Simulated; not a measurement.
# Mo2F2Cl2, PBE: a self-consistent calculation at fixed positions

Program: an electronic-structure code (development build), plane waves with its own PAW datasets. The cell is a known structure type with other elements put in, then strained and with its atoms displaced. It was generated, and needn't be a real material.

## Input

Lengths are in Å, energies in eV and positions fractional. Keys for the starting density, mixing and convergence are left out.

```yaml
crystal:
  lattice:
    - [3.799806, -0.092089, -0.077841]
    - [-0.092089, 3.859664, 0.107411]
    - [-0.127993, 0.176614, 6.131014]
  atoms:
    - { symbol: Mo, position: [0.252117, 0.235891, 0.206232] }
    - { symbol: Mo, position: [0.760968, 0.751133, 0.797523] }
    - { symbol: F, position: [0.744367, 0.234119, 0.984486] }
    - { symbol: F, position: [0.244867, 0.763063, 0.001957] }
    - { symbol: Cl, position: [0.221102, 0.250666, 0.65224] }
    - { symbol: Cl, position: [0.739244, 0.732827, 0.353304] }
kpoints:
  mp_grid: { grid: [5, 5, 3], shift: [0.0, 0.5, 0.5] }
magnetization:
  spin_polarized: false
scf:
  occupations: { method: fermi_dirac }
  lower_state_search: "off"
hamiltonian:
  pseudopotentials: { kind: paw }
  xc: pbe
basis:
  ecutwfc: 420
```

## Result

- Free energy: -13682.5552 eV per cell, -2280.4259 eV per atom (its zero depends on the PAW datasets)
- Energy extrapolated to zero smearing: -13682.4025 eV per cell
- Valence electrons: 56
- k-points at the start of the run: 38
- Spin: not polarised

Electrons near each atom are the smooth valence density's integral over a sphere (radii in Å: Mo 1.40, F 0.96, Cl 1.28). The spheres may overlap, only waves up to 11 Å⁻¹ are summed, and the values aren't ionic charges.

| Atom | Electrons |
|---|---|
| Mo 1 | 12.25 |
| Mo 2 | 12.32 |
| F 3 | 6.71 |
| F 4 | 6.71 |
| Cl 5 | 6.23 |
| Cl 6 | 6.22 |

Long-wave Fourier components of the smooth valence density, as its integral over the cell times exp(-iG·r), in electrons:

| h k l | d, Å | Re | Im |
|---|---|---|---|
| 0 0 1 | 6.120 | 12.8 | 0.59 |
| 0 1 0 | 3.852 | 1.49 | 0.01 |
| 1 0 0 | 3.794 | 1.03 | 0.04 |
| 0 1 1 | 3.344 | -7.76 | -0.14 |
| 1 0 -1 | 3.283 | 10.3 | -1.43 |
| 0 1 -1 | 3.182 | 10.4 | 0.42 |
| 1 0 1 | 3.170 | -10.3 | 1.43 |
| 0 0 2 | 3.060 | -4.56 | 1.30 |
| 1 -1 0 | 2.768 | 9.95 | -1.00 |
| 1 1 0 | 2.643 | -9.02 | -0.54 |
| 1 -1 -1 | 2.589 | -8.52 | -0.34 |
| 0 1 2 | 2.463 | -9.85 | -0.01 |
| 1 -1 1 | 2.460 | -9.59 | -1.09 |
| 1 1 1 | 2.435 | 7.80 | 1.27 |

This state isn't known to be the ground state.
